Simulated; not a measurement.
# Au6In6La6, a composed functional: a self-consistent calculation at fixed positions

Program: an electronic-structure code (development build), plane waves with its own PAW datasets. The cell is a slab in vacuum. It was generated, and needn't be a real material.

## Input

Lengths are in Å, energies in eV and positions fractional. Keys for the starting density, mixing and convergence are left out.

```yaml
crystal:
  lattice:
    - [7.774506, 0.0, 0.0]
    - [8.5e-05, -4.346383, 0.0]
    - [0.0, 0.0, 29.63801279]
  atoms:
    - { symbol: Au, position: [0.645623, 0.481708, 0.43344307] }
    - { symbol: Au, position: [0.114485, 0.506165, 0.65303279] }
    - { symbol: In, position: [0.926263, 0.013293, 0.44547566] }
    - { symbol: In, position: [0.360608, 0.047219, 0.65109986] }
    - { symbol: In, position: [0.523344, 0.99575, 0.38067784] }
    - { symbol: In, position: [0.015625, 0.054009, 0.60238153] }
    - { symbol: In, position: [0.525381, 0.01873, 0.48217341] }
    - { symbol: In, position: [0.023464, 0.987537, 0.71320614] }
    - { symbol: Au, position: [0.133494, 8.4e-05, 0.3461974] }
    - { symbol: Au, position: [0.657951, 0.970848, 0.57969336] }
    - { symbol: Au, position: [0.665155, 0.9926, 0.28679386] }
    - { symbol: Au, position: [0.126981, 0.98491, 0.51520475] }
    - { symbol: La, position: [0.247204, 0.440684, 0.43223909] }
    - { symbol: La, position: [0.706111, 0.511643, 0.65034286] }
    - { symbol: La, position: [0.365574, 0.519025, 0.29356034] }
    - { symbol: La, position: [0.830369, 0.500044, 0.52267295] }
    - { symbol: La, position: [0.868883, 0.514745, 0.34014306] }
    - { symbol: La, position: [0.338239, 0.43397, 0.5680605] }
kpoints:
  mp_grid: { grid: [3, 4, 1], shift: [0.0, 0.0, 0.0] }
magnetization:
  spin_polarized: false
scf:
  occupations: { method: fermi_dirac }
  lower_state_search: "off"
hamiltonian:
  pseudopotentials: { kind: paw }
  xc: { exchange: r2scan, correlation: pbesol }
efield:
  axis: 3
  dipole_correction: true
basis:
  ecutwfc: 500
```

## Result

- Free energy: -150445.8854 eV per cell, -8358.1047 eV per atom (its zero depends on the PAW datasets)
- Energy extrapolated to zero smearing: -150445.6674 eV per cell
- Valence electrons: 258
- k-points at the start of the run: 7
- Spin: not polarised

Electrons near each atom are the smooth valence density's integral over a sphere (radii in Å: Au 1.40, In 1.40, La 1.40). The spheres may overlap, only waves up to 11 Å⁻¹ are summed, and the values aren't ionic charges.

| Atom | Electrons |
|---|---|
| Au 1 | 18.02 |
| Au 2 | 18.02 |
| In 3 | 11.59 |
| In 4 | 11.55 |
| In 5 | 11.52 |
| In 6 | 11.67 |
| In 7 | 11.59 |
| In 8 | 11.33 |
| Au 9 | 17.89 |
| Au 10 | 18.01 |
| Au 11 | 17.85 |
| Au 12 | 18.03 |
| La 13 | 8.20 |
| La 14 | 8.19 |
| La 15 | 8.11 |
| La 16 | 8.27 |
| La 17 | 8.17 |
| La 18 | 8.26 |

Long-wave Fourier components of the smooth valence density, as its integral over the cell times exp(-iG·r), in electrons:

| h k l | d, Å | Re | Im |
|---|---|---|---|
| 0 0 1 | 29.638 | -179 | -8.27 |
| 0 0 2 | 14.819 | 29.5 | -1.42 |
| 0 0 3 | 9.879 | 47.8 | 14.1 |
| 1 0 0 | 7.774 | 8.53 | 3.39 |
| 1 0 1 | 7.520 | 12.6 | 22.3 |
| 1 0 -1 | 7.520 | -20.7 | -29.1 |
| 0 0 4 | 7.410 | -23.4 | -5.37 |
| 1 0 2 | 6.885 | -17.6 | -10.2 |
| 1 0 -2 | 6.885 | 7.13 | 23.6 |
| 1 0 3 | 6.110 | 6.82 | -19.7 |
| 1 0 -3 | 6.110 | 12.4 | -7.05 |
| 0 0 5 | 5.928 | -18.0 | -18.2 |
| 1 0 4 | 5.364 | 3.19 | 15.4 |
| 1 0 -4 | 5.364 | -6.62 | 6.34 |

This state isn't known to be the ground state.
